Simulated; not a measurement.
# O3Cr2Sr, a composed functional: a self-consistent calculation at fixed positions

Program: an electronic-structure code (development build), plane waves with its own PAW datasets. The cell is a known structure type with other elements put in, at an estimated volume. It was generated, and needn't be a real material.

## Input

Lengths are in Å, energies in eV and positions fractional. Keys for the starting density, mixing and convergence are left out.

```yaml
crystal:
  lattice:
    - [3.86140027, 0.0, 0.0]
    - [1.93070063, -5.67865459, 0.0]
    - [0.0, 0.0, -3.43050072]
  atoms:
    - { symbol: O, position: [0.5, 0.0, 0.0], spin: 0.0 }
    - { symbol: Cr, position: [0.3342, 0.3316, 0.0], spin: 3.0 }
    - { symbol: Cr, position: [0.6658, 0.6684, 0.0], spin: -3.0 }
    - { symbol: O, position: [0.1699, 0.6602, 0.0], spin: 0.0 }
    - { symbol: O, position: [0.8301, 0.3398, 0.0], spin: 0.0 }
    - { symbol: Sr, position: [0.0, 0.0, 0.5], spin: 0.0 }
kpoints:
  mp_grid: { grid: [3, 2, 3], shift: [0, 0, 0] }
magnetization:
  spin_polarized: true
scf:
  occupations: { method: methfessel_paxton, width: 0.0118 }
hamiltonian:
  pseudopotentials: { kind: paw }
  xc:
    exchange: hjs_pbesol
    correlation: pbesol
    exx: { coeff: 0.342, omega: 0.223 }
basis:
  ecutwfc: 420
```

## Result

The hybrid ran on the mesh above. Its free energy and density were then corrected to a 5×3×5 mesh, by adding the change that a PBEsol run showed between the two meshes.

- Free energy: -11930.0709 eV per cell, -1988.3451 eV per atom (its zero depends on the PAW datasets)
- Valence electrons: 56
- k-points at the start of the run: 8
- Spin: collinear
- Total spin moment of the cell: about 0.0 μB

Electrons near each atom are the smooth valence density's integral over a sphere (radii in Å: O 0.95, Cr 1.40, Sr 1.40). The spheres may overlap, only waves up to 11 Å⁻¹ are summed, and the values aren't ionic charges. The spin moments are the program's own, from other spheres that don't overlap.

| Atom | Electrons | Spin moment, μB |
|---|---|---|
| O 1 | 5.85 | 0.00 |
| Cr 2 | 14.32 | 2.74 |
| Cr 3 | 14.32 | -2.74 |
| O 4 | 5.89 | -0.01 |
| O 5 | 5.89 | 0.01 |
| Sr 6 | 8.16 | 0.00 |

Long-wave Fourier components of the smooth valence density, as its integral over the cell times exp(-iG·r), in electrons:

| h k l | d, Å | Re | Im |
|---|---|---|---|
| 0 1 0 | 5.679 | -4.64 | 0.00 |
| 1 0 0 | 3.656 | -4.97 | 0.00 |
| 1 1 0 | 3.656 | -4.97 | 0.00 |
| 0 0 1 | 3.430 | 29.6 | 0.00 |
| 0 1 1 | 2.936 | -13.9 | 0.00 |
| 0 1 -1 | 2.936 | -13.9 | 0.00 |
| 0 2 0 | 2.839 | -4.35 | 0.00 |
| 1 2 0 | 2.703 | 8.77 | 0.00 |
| 1 -1 0 | 2.703 | 8.77 | 0.00 |
| 1 0 1 | 2.502 | -12.1 | 0.00 |
| 1 0 -1 | 2.502 | -12.1 | 0.00 |
| 1 1 1 | 2.502 | -12.1 | 0.00 |
| 1 1 -1 | 2.502 | -12.1 | 0.00 |
| 0 2 1 | 2.187 | -10.0 | 0.00 |

This state isn't known to be the ground state.
